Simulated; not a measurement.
# NaPrS2, PBE: a self-consistent calculation at fixed positions

Program: an electronic-structure code (development build), plane waves with its own PAW datasets. The cell is a known structure type with other elements put in, then strained and with its atoms displaced. It was generated, and needn't be a real material.

## Input

Lengths are in Å, energies in eV and positions fractional. Keys for the starting density, mixing and convergence are left out.

```yaml
crystal:
  lattice:
    - [2.0286, 3.564613, 0.061377]
    - [-2.061414, 3.583559, -0.010602]
    - [0.133791, -2.332687, 6.957633]
  atoms:
    - { symbol: Na, position: [0.018597, 0.960732, 0.996309] }
    - { symbol: Pr, position: [0.510633, 0.520926, 0.478535] }
    - { symbol: S, position: [0.272097, 0.274231, 0.697235] }
    - { symbol: S, position: [0.738483, 0.842217, 0.314679] }
kpoints:
  mp_grid: { grid: [5, 5, 3], shift: [0.5, 0.0, 0.5] }
magnetization:
  spin_polarized: false
scf:
  occupations: { method: fermi_dirac }
  lower_state_search: "off"
hamiltonian:
  pseudopotentials: { kind: paw }
  xc: pbe
basis:
  ecutwfc: 420
```

## Result

- Free energy: -10230.9378 eV per cell, -2557.7345 eV per atom (its zero depends on the PAW datasets)
- Energy extrapolated to zero smearing: -10230.7058 eV per cell
- Valence electrons: 34
- k-points at the start of the run: 38
- Spin: not polarised

Electrons near each atom are the smooth valence density's integral over a sphere (radii in Å: Na 1.40, Pr 1.40, S 1.32). The spheres may overlap, only waves up to 11 Å⁻¹ are summed, and the values aren't ionic charges.

| Atom | Electrons |
|---|---|
| Na 1 | 8.16 |
| Pr 2 | 10.58 |
| S 3 | 5.36 |
| S 4 | 5.52 |

Long-wave Fourier components of the smooth valence density, as its integral over the cell times exp(-iG·r), in electrons:

| h k l | d, Å | Re | Im |
|---|---|---|---|
| 0 0 1 | 6.971 | -6.27 | -1.06 |
| 1 1 -1 | 3.514 | 2.21 | 2.35 |
| 1 0 0 | 3.506 | -0.54 | -0.33 |
| 0 1 0 | 3.499 | 1.44 | 2.08 |
| 0 0 2 | 3.485 | 8.57 | 2.57 |
| 0 1 -1 | 3.397 | 7.03 | 1.93 |
| 1 1 0 | 3.397 | 7.37 | 2.16 |
| 1 0 -1 | 3.310 | 7.49 | -2.29 |
| 1 0 1 | 2.980 | 17.3 | -0.59 |
| 1 1 -2 | 2.930 | 15.3 | -3.23 |
| 0 1 1 | 2.913 | 15.6 | 0.10 |
| 0 1 -2 | 2.744 | 3.88 | 2.55 |
| 1 1 1 | 2.737 | 3.28 | 0.42 |
| 1 0 -2 | 2.651 | 4.94 | 0.64 |

This state isn't known to be the ground state.
